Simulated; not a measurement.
# Na3Te3O3Mo, PBE: a self-consistent calculation at fixed positions

Program: an electronic-structure code (development build), plane waves with its own PAW datasets. The cell is a known structure type with other elements put in, at an estimated volume. It was generated, and needn't be a real material.

## Input

Lengths are in Å, energies in eV and positions fractional. Keys for the starting density, mixing and convergence are left out.

```yaml
crystal:
  lattice:
    - [0.0, -3.636344, 5.231342]
    - [3.072575, -1.94481, -5.231342]
    - [6.605198, 0.0, 0.0]
  atoms:
    - { symbol: Na, position: [0.2275, 0.455, 0.3175] }
    - { symbol: Te, position: [0.8246, 0.9566, 0.6908] }
    - { symbol: Te, position: [0.3526, 0.1772, 0.6908] }
    - { symbol: Te, position: [0.132, 0.4846, 0.6908] }
    - { symbol: O, position: [0.2542, 0.1548, 0.1533] }
    - { symbol: O, position: [0.6919, 0.9461, 0.1533] }
    - { symbol: O, position: [0.9006, 0.5925, 0.1533] }
    - { symbol: Mo, position: [0.0, 0.0, 0.0] }
    - { symbol: Na, position: [0.7349, 0.4698, 0.7953] }
    - { symbol: Na, position: [0.51, 0.02, 0.47] }
kpoints:
  mp_grid: { grid: [4, 4, 4], shift: [0.0, 0.0, 0.5] }
magnetization:
  spin_polarized: false
scf:
  occupations: { method: fermi_dirac }
  lower_state_search: "off"
hamiltonian:
  pseudopotentials: { kind: paw }
  xc: pbe
basis:
  ecutwfc: 420
```

## Result

- Free energy: -32051.1658 eV per cell, -3205.1166 eV per atom (its zero depends on the PAW datasets)
- Energy extrapolated to zero smearing: -32051.0925 eV per cell
- Valence electrons: 107
- k-points at the start of the run: 12
- Spin: not polarised

Electrons near each atom are the smooth valence density's integral over a sphere (radii in Å: Na 1.40, Te 1.40, O 0.95, Mo 1.40). The spheres may overlap, only waves up to 11 Å⁻¹ are summed, and the values aren't ionic charges.

| Atom | Electrons |
|---|---|
| Na 1 | 8.52 |
| Te 2 | 14.45 |
| Te 3 | 14.45 |
| Te 4 | 14.45 |
| O 5 | 5.50 |
| O 6 | 5.50 |
| O 7 | 5.50 |
| Mo 8 | 13.43 |
| Na 9 | 8.62 |
| Na 10 | 8.64 |

Long-wave Fourier components of the smooth valence density, as its integral over the cell times exp(-iG·r), in electrons:

| h k l | d, Å | Re | Im |
|---|---|---|---|
| 0 0 1 | 5.486 | -2.49 | 22.3 |
| 0 1 1 | 5.231 | 12.9 | 5.05 |
| 1 0 0 | 5.231 | 12.9 | -5.05 |
| 1 -1 0 | 5.231 | 12.9 | 5.05 |
| 1 0 1 | 4.583 | 11.9 | 13.3 |
| 1 -1 -1 | 4.583 | 11.9 | -13.3 |
| 0 1 0 | 4.583 | 11.9 | -13.3 |
| 0 1 2 | 3.298 | 18.2 | -4.97 |
| 1 0 -1 | 3.298 | 18.2 | 4.97 |
| 1 -1 1 | 3.298 | 18.2 | -4.97 |
| 1 -2 -1 | 3.186 | 11.1 | -10.8 |
| 2 -1 0 | 3.186 | 11.1 | 10.8 |
| 1 1 1 | 3.186 | 11.1 | -10.8 |
| 1 0 2 | 2.827 | -3.68 | -4.11 |

This state isn't known to be the ground state.
